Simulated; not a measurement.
# La2O12Ba4Os2, PBE: a self-consistent calculation at fixed positions

Program: an electronic-structure code (development build), plane waves with its own PAW datasets. The cell is a slab in vacuum. It was generated, and needn't be a real material.

## Input

Lengths are in Å, energies in eV and positions fractional. Keys for the starting density, mixing and convergence are left out.

```yaml
crystal:
  lattice:
    - [6.019972, 0.0, 0.0]
    - [-0.071718, 8.470343, 0.0]
    - [0.0, 0.0, 14.713863]
  atoms:
    - { symbol: La, position: [0.117514, 0.613761, 0.160142] }
    - { symbol: La, position: [0.615493, 0.110812, 0.366933] }
    - { symbol: O, position: [0.092633, 0.882462, 0.170916] }
    - { symbol: O, position: [0.58861, 0.379042, 0.377001] }
    - { symbol: O, position: [0.131604, 0.337544, 0.151832] }
    - { symbol: O, position: [0.632666, 0.832313, 0.357322] }
    - { symbol: O, position: [0.914418, 0.103793, 0.056556] }
    - { symbol: O, position: [0.405668, 0.601318, 0.263794] }
    - { symbol: O, position: [0.820458, 0.621688, 0.058855] }
    - { symbol: O, position: [0.32118, 0.113157, 0.268471] }
    - { symbol: Ba, position: [0.621207, 0.858344, 0.163925] }
    - { symbol: Ba, position: [0.11923, 0.354341, 0.371802] }
    - { symbol: Ba, position: [0.61334, 0.36115, 0.158327] }
    - { symbol: Ba, position: [0.107173, 0.857756, 0.364613] }
    - { symbol: Os, position: [0.110298, 0.112944, 0.159141] }
    - { symbol: Os, position: [0.607433, 0.612765, 0.370419] }
    - { symbol: O, position: [0.362921, 0.099996, 0.072764] }
    - { symbol: O, position: [0.86224, 0.589682, 0.287642] }
    - { symbol: O, position: [0.366205, 0.63372, 0.039045] }
    - { symbol: O, position: [0.872882, 0.128747, 0.244691] }
kpoints:
  mp_grid: { grid: [3, 2, 1], shift: [0.0, 0.5, 0.0] }
magnetization:
  spin_polarized: false
scf:
  occupations: { method: fermi_dirac }
  lower_state_search: "off"
hamiltonian:
  pseudopotentials: { kind: paw }
  xc: pbe
basis:
  ecutwfc: 420
```

## Result

- Free energy: -65879.6565 eV per cell, -3293.9828 eV per atom (its zero depends on the PAW datasets)
- Energy extrapolated to zero smearing: -65879.3210 eV per cell
- Valence electrons: 166
- k-points at the start of the run: 3
- Spin: not polarised

Electrons near each atom are the smooth valence density's integral over a sphere (radii in Å: La 1.40, O 0.95, Ba 1.40, Os 1.40). The spheres may overlap, only waves up to 11 Å⁻¹ are summed, and the values aren't ionic charges.

| Atom | Electrons |
|---|---|
| La 1 | 8.47 |
| La 2 | 8.41 |
| O 3 | 5.69 |
| O 4 | 5.66 |
| O 5 | 5.68 |
| O 6 | 5.72 |
| O 7 | 5.49 |
| O 8 | 5.64 |
| O 9 | 5.41 |
| O 10 | 5.67 |
| Ba 11 | 7.35 |
| Ba 12 | 7.35 |
| Ba 13 | 7.33 |
| Ba 14 | 7.35 |
| Os 15 | 15.52 |
| Os 16 | 15.25 |
| O 17 | 5.49 |
| O 18 | 5.63 |
| O 19 | 5.36 |
| O 20 | 5.72 |

Long-wave Fourier components of the smooth valence density, as the integral over the cell of the density times exp(-iG·r), in electrons:

| h k l | d, Å | Re | Im |
|---|---|---|---|
| 0 0 1 | 14.714 | 12.3 | -121 |
| 0 1 0 | 8.470 | -0.20 | 0.41 |
| 0 0 2 | 7.357 | -31.1 | -5.24 |
| 0 1 1 | 7.341 | 7.28 | -6.06 |
| 0 1 -1 | 7.341 | 9.63 | -3.02 |
| 1 0 0 | 6.020 | -0.05 | -0.36 |
| 1 0 1 | 5.572 | 16.1 | -16.5 |
| 1 0 -1 | 5.572 | 18.4 | -12.7 |
| 0 1 2 | 5.554 | -14.3 | -11.0 |
| 0 1 -2 | 5.554 | 6.43 | 16.3 |
| 1 -1 0 | 4.927 | 22.7 | 0.59 |
| 0 0 3 | 4.905 | 8.36 | -29.8 |
| 1 1 0 | 4.887 | 3.68 | -18.1 |
| 1 -1 1 | 4.672 | -0.04 | -14.5 |

This state isn't known to be the ground state.
